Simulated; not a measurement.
# Tl2Br2Rh4Si4Nb4, r2SCAN: a self-consistent calculation at fixed positions

Program: an electronic-structure code (development build), plane waves with its own PAW datasets. The cell is a stack of two films. It was generated, and needn't be a real material.

## Input

Lengths are in Å, energies in eV and positions fractional. Keys for the starting density, mixing and convergence are left out.

```yaml
crystal:
  lattice:
    - [6.053774, -0.013831, -0.007756]
    - [-0.008897, 3.885638, 0.009493]
    - [-0.017716, 0.033711, 13.845567]
  atoms:
    - { symbol: Tl, position: [0.559419, 0.885389, 0.095448] }
    - { symbol: Tl, position: [0.05409, 0.924039, 0.273148] }
    - { symbol: Br, position: [0.074592, 0.36447, 0.097515] }
    - { symbol: Br, position: [0.592996, 0.417826, 0.302311] }
    - { symbol: Rh, position: [0.793319, 0.010628, 0.731258] }
    - { symbol: Rh, position: [0.998014, 0.411334, 0.43821] }
    - { symbol: Rh, position: [0.251267, 0.978413, 0.940677] }
    - { symbol: Rh, position: [0.463018, 0.41396, 0.659156] }
    - { symbol: Si, position: [0.392693, 0.030841, 0.784001] }
    - { symbol: Si, position: [0.328051, 0.478812, 0.490861] }
    - { symbol: Si, position: [0.892648, 0.942641, 0.900539] }
    - { symbol: Si, position: [0.852891, 0.570735, 0.611787] }
    - { symbol: Nb, position: [0.636293, 0.084472, 0.523037] }
    - { symbol: Nb, position: [0.104622, 0.498004, 0.785071] }
    - { symbol: Nb, position: [0.101325, 0.981087, 0.590962] }
    - { symbol: Nb, position: [0.658369, 0.492506, 0.873397] }
kpoints:
  mp_grid: { grid: [3, 5, 2], shift: [0.0, 0.0, 0.0] }
magnetization:
  spin_polarized: false
scf:
  occupations: { method: fermi_dirac }
  lower_state_search: "off"
hamiltonian:
  pseudopotentials: { kind: paw }
  xc: r2scan
basis:
  ecutwfc: 500
```

## Result

- Free energy: -74977.6933 eV per cell, -4686.1058 eV per atom (its zero depends on the PAW datasets)
- Energy extrapolated to zero smearing: -74977.5191 eV per cell
- Valence electrons: 176
- k-points at the start of the run: 16
- Spin: not polarised

Electrons near each atom are the smooth valence density's integral over a sphere (radii in Å: Tl 1.40, Br 1.40, Rh 1.40, Si 1.40, Nb 1.40). The spheres may overlap, only waves up to 11 Å⁻¹ are summed, and the values aren't ionic charges.

| Atom | Electrons |
|---|---|
| Tl 1 | 11.19 |
| Tl 2 | 11.18 |
| Br 3 | 6.05 |
| Br 4 | 6.02 |
| Rh 5 | 16.62 |
| Rh 6 | 16.41 |
| Rh 7 | 16.36 |
| Rh 8 | 16.57 |
| Si 9 | 3.88 |
| Si 10 | 3.89 |
| Si 11 | 4.03 |
| Si 12 | 4.13 |
| Nb 13 | 11.37 |
| Nb 14 | 11.29 |
| Nb 15 | 11.49 |
| Nb 16 | 11.38 |

Long-wave Fourier components of the smooth valence density, as its integral over the cell times exp(-iG·r), in electrons:

| h k l | d, Å | Re | Im |
|---|---|---|---|
| 0 0 1 | 13.845 | -13.2 | 38.4 |
| 0 0 2 | 6.923 | -1.68 | -1.39 |
| 1 0 0 | 6.054 | 9.59 | 0.97 |
| 1 0 -1 | 5.552 | -7.28 | -0.45 |
| 1 0 1 | 5.542 | -16.1 | -17.5 |
| 0 0 3 | 4.615 | 0.13 | 0.83 |
| 1 0 -2 | 4.563 | -6.26 | -28.1 |
| 1 0 2 | 4.551 | -0.85 | 7.14 |
| 0 1 0 | 3.886 | 10.3 | -10.9 |
| 0 1 1 | 3.746 | 18.2 | 15.7 |
| 0 1 -1 | 3.736 | 5.44 | 17.7 |
| 1 0 -3 | 3.675 | -23.1 | -2.18 |
| 1 0 3 | 3.666 | 7.96 | -17.0 |
| 0 0 4 | 3.461 | 1.11 | 5.77 |

This state isn't known to be the ground state.
